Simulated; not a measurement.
# Ni8W2, a composed functional: a self-consistent calculation at fixed positions

Program: an electronic-structure code (development build), plane waves with its own PAW datasets. The cell is strained, with displaced atoms. It was generated, and needn't be a real material.

## Input

Lengths are in Å, energies in eV and positions fractional. Keys for the starting density, mixing and convergence are left out.

```yaml
crystal:
  lattice:
    - [-2.753945, 2.879036, 5.382684]
    - [2.877509, -2.993618, 1.922249]
    - [2.7189, 2.777717, 1.829854]
  atoms:
    - { symbol: Ni, position: [0.380662, 0.178087, 0.610474] }
    - { symbol: Ni, position: [0.890843, 0.703016, 0.612853] }
    - { symbol: Ni, position: [0.222692, 0.603121, 0.792262] }
    - { symbol: Ni, position: [0.695349, 0.068253, 0.845382] }
    - { symbol: Ni, position: [0.101381, 0.292982, 0.393084] }
    - { symbol: Ni, position: [0.633002, 0.831594, 0.412773] }
    - { symbol: Ni, position: [0.317884, 0.878741, 0.174273] }
    - { symbol: Ni, position: [0.814548, 0.439175, 0.154649] }
    - { symbol: W, position: [0.995756, 0.952369, 0.993709] }
    - { symbol: W, position: [0.482251, 0.509042, 0.990929] }
kpoints:
  mp_grid: { grid: [3, 4, 5], shift: [0.0, 0.5, 0.0] }
magnetization:
  spin_polarized: false
scf:
  occupations: { method: methfessel_paxton, width: 0.2359 }
  lower_state_search: "off"
hamiltonian:
  pseudopotentials: { kind: paw }
  xc: { exchange: r2scan, correlation: pbesol }
basis:
  ecutwfc: 500
```

## Result

- Free energy: -67615.7115 eV per cell, -6761.5711 eV per atom (its zero depends on the PAW datasets)
- Energy extrapolated to zero smearing: -67615.7161 eV per cell
- Valence electrons: 172
- k-points at the start of the run: 30
- Spin: not polarised

Electrons near each atom are the smooth valence density's integral over a sphere (radii in Å: Ni 1.38, W 1.40). The spheres may overlap, only waves up to 11 Å⁻¹ are summed, and the values aren't ionic charges.

| Atom | Electrons |
|---|---|
| Ni 1 | 18.08 |
| Ni 2 | 18.30 |
| Ni 3 | 18.29 |
| Ni 4 | 18.13 |
| Ni 5 | 18.04 |
| Ni 6 | 18.27 |
| Ni 7 | 18.24 |
| Ni 8 | 18.13 |
| W 9 | 12.85 |
| W 10 | 12.77 |

Long-wave Fourier components of the smooth valence density, as the integral over the cell of the density times exp(-iG·r), in electrons:

| h k l | d, Å | Re | Im |
|---|---|---|---|
| 1 0 0 | 5.999 | -0.09 | 0.07 |
| 0 1 0 | 4.341 | 3.90 | 10.9 |
| 1 -1 0 | 4.103 | -7.41 | 3.97 |
| 1 0 1 | 4.103 | -0.36 | -0.03 |
| 0 0 1 | 3.883 | -1.22 | 4.30 |
| 0 1 1 | 3.334 | -5.33 | 4.35 |
| 1 1 0 | 3.126 | -22.4 | 3.19 |
| 1 1 1 | 3.094 | -3.88 | 1.79 |
| 2 0 1 | 3.042 | -12.9 | 3.41 |
| 2 0 0 | 2.999 | -21.2 | 9.35 |
| 1 -1 1 | 2.881 | -18.0 | 1.13 |
| 2 -1 0 | 2.871 | 6.29 | -1.38 |
| 1 0 -1 | 2.786 | -4.68 | 5.28 |
| 1 -1 -1 | 2.763 | -21.3 | -4.78 |

This state isn't known to be the ground state. Spin polarisation was switched off, and a magnetic state may lie much lower.
